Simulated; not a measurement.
# PtCdN6C6, a composed functional: a self-consistent calculation at fixed positions

Program: an electronic-structure code (development build), plane waves with its own PAW datasets. The cell is strained, with displaced atoms. It was generated, and needn't be a real material.

## Input

Lengths are in Å, energies in eV and positions fractional. Keys for the starting density, mixing and convergence are left out.

```yaml
crystal:
  lattice:
    - [0.17636692, 5.43492841, 5.49304424]
    - [5.50225581, 0.04513741, 5.62427375]
    - [5.51278178, 5.57668389, 0.03461144]
  atoms:
    - { symbol: Pt, position: [0.99795902, 0.99888557, 0.00191308] }
    - { symbol: Cd, position: [0.49480648, 0.5013293, 0.50369166] }
    - { symbol: "N", position: [0.2816313, 0.28621738, 0.71572776] }
    - { symbol: "N", position: [0.71561456, 0.71515816, 0.27979111] }
    - { symbol: "N", position: [0.7130723, 0.28155264, 0.29200653] }
    - { symbol: "N", position: [0.28973956, 0.71439994, 0.71177086] }
    - { symbol: "N", position: [0.28473594, 0.7148981, 0.28280563] }
    - { symbol: "N", position: [0.71732038, 0.28388235, 0.71200029] }
    - { symbol: C, position: [0.18079671, 0.18708897, 0.81521841] }
    - { symbol: C, position: [0.81261629, 0.81274552, 0.18267434] }
    - { symbol: C, position: [0.81588842, 0.18546597, 0.18908213] }
    - { symbol: C, position: [0.18408729, 0.81589707, 0.81230582] }
    - { symbol: C, position: [0.18683048, 0.81523336, 0.1836253] }
    - { symbol: C, position: [0.81702832, 0.18016215, 0.81358923] }
kpoints:
  mp_grid: { grid: [3, 3, 3], shift: [0.0, 0.5, 0.5] }
magnetization:
  spin_polarized: false
scf:
  occupations: { method: fermi_dirac }
  lower_state_search: "off"
hamiltonian:
  pseudopotentials: { kind: paw }
  xc: { exchange: r2scan, correlation: pbe }
basis:
  ecutwfc: 500
```

## Result

- Free energy: -24616.0140 eV per cell, -1758.2867 eV per atom (its zero depends on the PAW datasets)
- Energy extrapolated to zero smearing: -24616.0140 eV per cell
- Valence electrons: 92
- k-points at the start of the run: 14
- Spin: not polarised

Electrons near each atom are the smooth valence density's integral over a sphere (radii in Å: Pt 1.40, Cd 1.40, N 1.02, C 1.06). The spheres may overlap, only waves up to 11 Å⁻¹ are summed, and the values aren't ionic charges.

| Atom | Electrons |
|---|---|
| Pt 1 | 17.68 |
| Cd 2 | 18.56 |
| N 3 | 5.47 |
| N 4 | 5.54 |
| N 5 | 5.55 |
| N 6 | 5.52 |
| N 7 | 5.54 |
| N 8 | 5.48 |
| C 9 | 4.86 |
| C 10 | 4.99 |
| C 11 | 5.02 |
| C 12 | 4.95 |
| C 13 | 5.00 |
| C 14 | 4.90 |

Long-wave Fourier components of the smooth valence density, as its integral over the cell times exp(-iG·r), in electrons:

| h k l | d, Å | Re | Im |
|---|---|---|---|
| 1 1 1 | 6.428 | -0.43 | 0.13 |
| 0 0 1 | 6.372 | -0.23 | 0.20 |
| 0 1 0 | 6.354 | 0.10 | 0.27 |
| 1 0 0 | 6.155 | 0.02 | -0.32 |
| 1 1 0 | 5.539 | 51.0 | 0.59 |
| 1 0 1 | 5.480 | 50.9 | 0.28 |
| 0 1 1 | 5.415 | 50.8 | -0.11 |
| 1 2 1 | 3.933 | 19.8 | 0.17 |
| 0 1 -1 | 3.932 | 20.0 | 0.91 |
| 1 1 2 | 3.920 | 19.8 | -0.04 |
| 2 1 1 | 3.860 | 19.6 | 0.17 |
| 1 0 -1 | 3.814 | 19.7 | 0.83 |
| 1 -1 0 | 3.787 | 19.7 | 1.22 |
| 1 2 0 | 3.365 | -1.59 | -0.02 |

This state isn't known to be the ground state.
